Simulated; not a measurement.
# NiV2Se4, HSE06: a self-consistent calculation at fixed positions

Program: an electronic-structure code (development build), plane waves with its own PAW datasets. The cell is strained, with displaced atoms. It was generated, and needn't be a real material.

## Input

Lengths are in Å, energies in eV and positions fractional. Keys for the starting density, mixing and convergence are left out.

```yaml
crystal:
  lattice:
    - [-0.080524, 3.363516, 0.006538]
    - [6.538715, -1.83333, 0.136915]
    - [2.662891, -0.075309, -5.365468]
  atoms:
    - { symbol: Ni, position: [0.958641, 0.993092, 0.034889] }
    - { symbol: V, position: [0.733185, 0.466384, 0.287938] }
    - { symbol: V, position: [0.267031, 0.503163, 0.70362] }
    - { symbol: Se, position: [0.592802, 0.269751, 0.033858] }
    - { symbol: Se, position: [0.408756, 0.708572, 0.970881] }
    - { symbol: Se, position: [0.097269, 0.202843, 0.554036] }
    - { symbol: Se, position: [0.91352, 0.793549, 0.455335] }
kpoints:
  mp_grid: { grid: [4, 2, 2], shift: [0, 0, 0] }
magnetization:
  spin_polarized: false
scf:
  occupations: { method: fermi_dirac, width: 0.0583 }
hamiltonian:
  pseudopotentials: { kind: paw }
  xc: hse06
basis:
  ecutwfc: 420
```

## Result

The hybrid ran on the mesh above. Its free energy and density were then corrected to a 6×3×4 mesh, by adding the change that a PBE run showed between the two meshes.

- Free energy: -33545.2349 eV per cell, -4792.1764 eV per atom (its zero depends on the PAW datasets)
- Valence electrons: 108
- k-points at the start of the run: 12
- Spin: not polarised

Electrons near each atom are the smooth valence density's integral over a sphere (radii in Å: Ni 1.38, V 1.40, Se 1.40). The spheres may overlap, only waves up to 11 Å⁻¹ are summed, and the values aren't ionic charges.

| Atom | Electrons |
|---|---|
| Ni 1 | 17.75 |
| V 2 | 12.39 |
| V 3 | 12.34 |
| Se 4 | 15.30 |
| Se 5 | 15.22 |
| Se 6 | 15.19 |
| Se 7 | 15.17 |

Long-wave Fourier components of the smooth valence density, as its integral over the cell times exp(-iG·r), in electrons:

| h k l | d, Å | Re | Im |
|---|---|---|---|
| 0 1 0 | 5.880 | -3.26 | -1.69 |
| 0 0 1 | 5.422 | 10.9 | -3.35 |
| 0 1 1 | 5.249 | 9.43 | -3.00 |
| 0 1 -1 | 3.341 | 7.58 | 3.66 |
| 1 -1 0 | 3.266 | 22.5 | 2.93 |
| 0 2 1 | 3.220 | 16.5 | -4.44 |
| 1 0 0 | 3.197 | 11.6 | 3.04 |
| 0 1 2 | 2.992 | 8.37 | -3.11 |
| 1 -1 -1 | 2.964 | 12.7 | 4.18 |
| 0 2 0 | 2.940 | -8.75 | 1.11 |
| 1 0 1 | 2.897 | 0.81 | 2.11 |
| 0 0 2 | 2.711 | 33.7 | -7.79 |
| 1 -2 -1 | 2.664 | 30.5 | 5.32 |
| 1 -1 1 | 2.657 | -30.9 | 3.29 |

This state isn't known to be the ground state.
